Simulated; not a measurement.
# Zr2Pd6Si6, a composed functional: a self-consistent calculation at fixed positions

Program: an electronic-structure code (development build), plane waves with its own PAW datasets. The cell is strained, with displaced atoms. It was generated, and needn't be a real material.

## Input

Lengths are in Å, energies in eV and positions fractional. Keys for the starting density, mixing and convergence are left out.

```yaml
crystal:
  lattice:
    - [3.743683, 0.14517, 0.011404]
    - [1.575787, -7.641555, -0.138026]
    - [-0.021054, -0.130114, -7.246979]
  atoms:
    - { symbol: Zr, position: [0.013163, 0.959869, 0.743707] }
    - { symbol: Zr, position: [0.975193, 0.050238, 0.248415] }
    - { symbol: Pd, position: [0.171179, 0.649486, 0.463082] }
    - { symbol: Pd, position: [0.800991, 0.359128, 0.972936] }
    - { symbol: Pd, position: [0.807877, 0.345592, 0.533984] }
    - { symbol: Pd, position: [0.172994, 0.656466, 0.048111] }
    - { symbol: Pd, position: [0.667556, 0.672578, 0.750122] }
    - { symbol: Pd, position: [0.341245, 0.333285, 0.235035] }
    - { symbol: Si, position: [0.446047, 0.126374, 0.981392] }
    - { symbol: Si, position: [0.532344, 0.84661, 0.46151] }
    - { symbol: Si, position: [0.56945, 0.84521, 0.027906] }
    - { symbol: Si, position: [0.401214, 0.147889, 0.534559] }
    - { symbol: Si, position: [0.266759, 0.468902, 0.752815] }
    - { symbol: Si, position: [0.747846, 0.540362, 0.264013] }
kpoints:
  mp_grid: { grid: [5, 3, 3], shift: [0.5, 0.5, 0.0] }
magnetization:
  spin_polarized: false
scf:
  occupations: { method: fermi_dirac }
  lower_state_search: "off"
hamiltonian:
  pseudopotentials: { kind: paw }
  xc: { exchange: slater, correlation: pbe }
basis:
  ecutwfc: 420
```

## Result

- Free energy: -52403.4900 eV per cell, -3743.1064 eV per atom (its zero depends on the PAW datasets)
- Energy extrapolated to zero smearing: -52403.4161 eV per cell
- Valence electrons: 156
- k-points at the start of the run: 23
- Spin: not polarised

Electrons near each atom are the smooth valence density's integral over a sphere (radii in Å: Zr 1.40, Pd 1.40, Si 1.40). The spheres may overlap, only waves up to 11 Å⁻¹ are summed, and the values aren't ionic charges.

| Atom | Electrons |
|---|---|
| Zr 1 | 10.09 |
| Zr 2 | 10.11 |
| Pd 3 | 17.67 |
| Pd 4 | 17.52 |
| Pd 5 | 17.55 |
| Pd 6 | 17.61 |
| Pd 7 | 17.69 |
| Pd 8 | 17.69 |
| Si 9 | 3.77 |
| Si 10 | 3.82 |
| Si 11 | 3.92 |
| Si 12 | 3.72 |
| Si 13 | 3.58 |
| Si 14 | 3.77 |

Long-wave Fourier components of the smooth valence density, as its integral over the cell times exp(-iG·r), in electrons:

| h k l | d, Å | Re | Im |
|---|---|---|---|
| 0 1 0 | 7.693 | -33.4 | 0.93 |
| 0 0 1 | 7.243 | 0.98 | -2.61 |
| 0 1 1 | 5.372 | -19.1 | 1.29 |
| 0 1 -1 | 5.181 | 17.0 | -2.05 |
| 0 2 0 | 3.847 | -17.4 | -0.12 |
| 1 0 0 | 3.696 | 15.7 | 2.01 |
| 0 0 2 | 3.622 | 9.55 | -5.60 |
| 1 1 0 | 3.568 | 21.3 | 1.43 |
| 0 2 1 | 3.449 | 3.70 | 2.95 |
| 0 2 -1 | 3.347 | -2.60 | 1.38 |
| 0 1 2 | 3.324 | -23.1 | 0.24 |
| 1 0 -1 | 3.309 | 25.3 | 0.84 |
| 1 0 1 | 3.275 | -28.5 | -0.87 |
| 0 1 -2 | 3.232 | -18.8 | -1.99 |

This state isn't known to be the ground state.
